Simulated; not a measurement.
# Fe2O2Cl2, r2SCAN: a self-consistent calculation at fixed positions

Program: an electronic-structure code (development build), plane waves with its own PAW datasets. The cell is strained, with displaced atoms. It was generated, and needn't be a real material.

## Input

Lengths are in Å, energies in eV and positions fractional. Keys for the starting density, mixing and convergence are left out.

```yaml
crystal:
  lattice:
    - [3.705632, -0.023287, 0.047913]
    - [-0.049369, 7.993157, 0.070716]
    - [0.042163, 0.029354, 3.276104]
  atoms:
    - { symbol: Fe, position: [0.010981, 0.048491, 0.50004] }
    - { symbol: Fe, position: [0.547215, 0.890433, 0.01232] }
    - { symbol: O, position: [0.997317, 0.90462, 0.965961] }
    - { symbol: O, position: [0.516228, 0.061265, 0.520735] }
    - { symbol: Cl, position: [0.027736, 0.29481, 0.006536] }
    - { symbol: Cl, position: [0.475183, 0.682835, 0.495541] }
kpoints:
  mp_grid: { grid: [5, 3, 6], shift: [0.0, 0.0, 0.5] }
magnetization:
  spin_polarized: false
scf:
  occupations: { method: fermi_dirac }
  lower_state_search: "off"
hamiltonian:
  pseudopotentials: { kind: paw }
  xc: r2scan
basis:
  ecutwfc: 500
```

## Result

- Free energy: -12274.8495 eV per cell, -2045.8082 eV per atom (its zero depends on the PAW datasets)
- Energy extrapolated to zero smearing: -12274.7450 eV per cell
- Valence electrons: 58
- k-points at the start of the run: 45
- Spin: not polarised

Electrons near each atom are the smooth valence density's integral over a sphere (radii in Å: Fe 1.40, O 0.95, Cl 1.28). The spheres may overlap, only waves up to 11 Å⁻¹ are summed, and the values aren't ionic charges.

| Atom | Electrons |
|---|---|
| Fe 1 | 16.37 |
| Fe 2 | 16.58 |
| O 3 | 5.82 |
| O 4 | 5.70 |
| Cl 5 | 6.11 |
| Cl 6 | 6.20 |

Long-wave Fourier components of the smooth valence density, as its integral over the cell times exp(-iG·r), in electrons:

| h k l | d, Å | Re | Im |
|---|---|---|---|
| 0 1 0 | 7.992 | 31.6 | 5.74 |
| 0 2 0 | 3.996 | 11.2 | 5.50 |
| 1 0 0 | 3.704 | 0.48 | 1.98 |
| 1 -1 0 | 3.377 | 5.05 | 16.7 |
| 1 1 0 | 3.345 | 0.13 | -10.9 |
| 0 0 1 | 3.275 | -0.11 | 0.41 |
| 0 1 1 | 3.050 | -1.93 | 8.78 |
| 0 1 -1 | 3.011 | -2.32 | 7.33 |
| 1 -2 0 | 2.734 | 8.22 | 6.90 |
| 1 2 0 | 2.700 | 1.51 | -4.75 |
| 0 3 0 | 2.664 | 7.03 | 2.24 |
| 0 2 1 | 2.556 | -7.98 | 26.2 |
| 0 2 -1 | 2.511 | -8.55 | 24.4 |
| 1 0 1 | 2.486 | -7.06 | 4.35 |

This state isn't known to be the ground state.
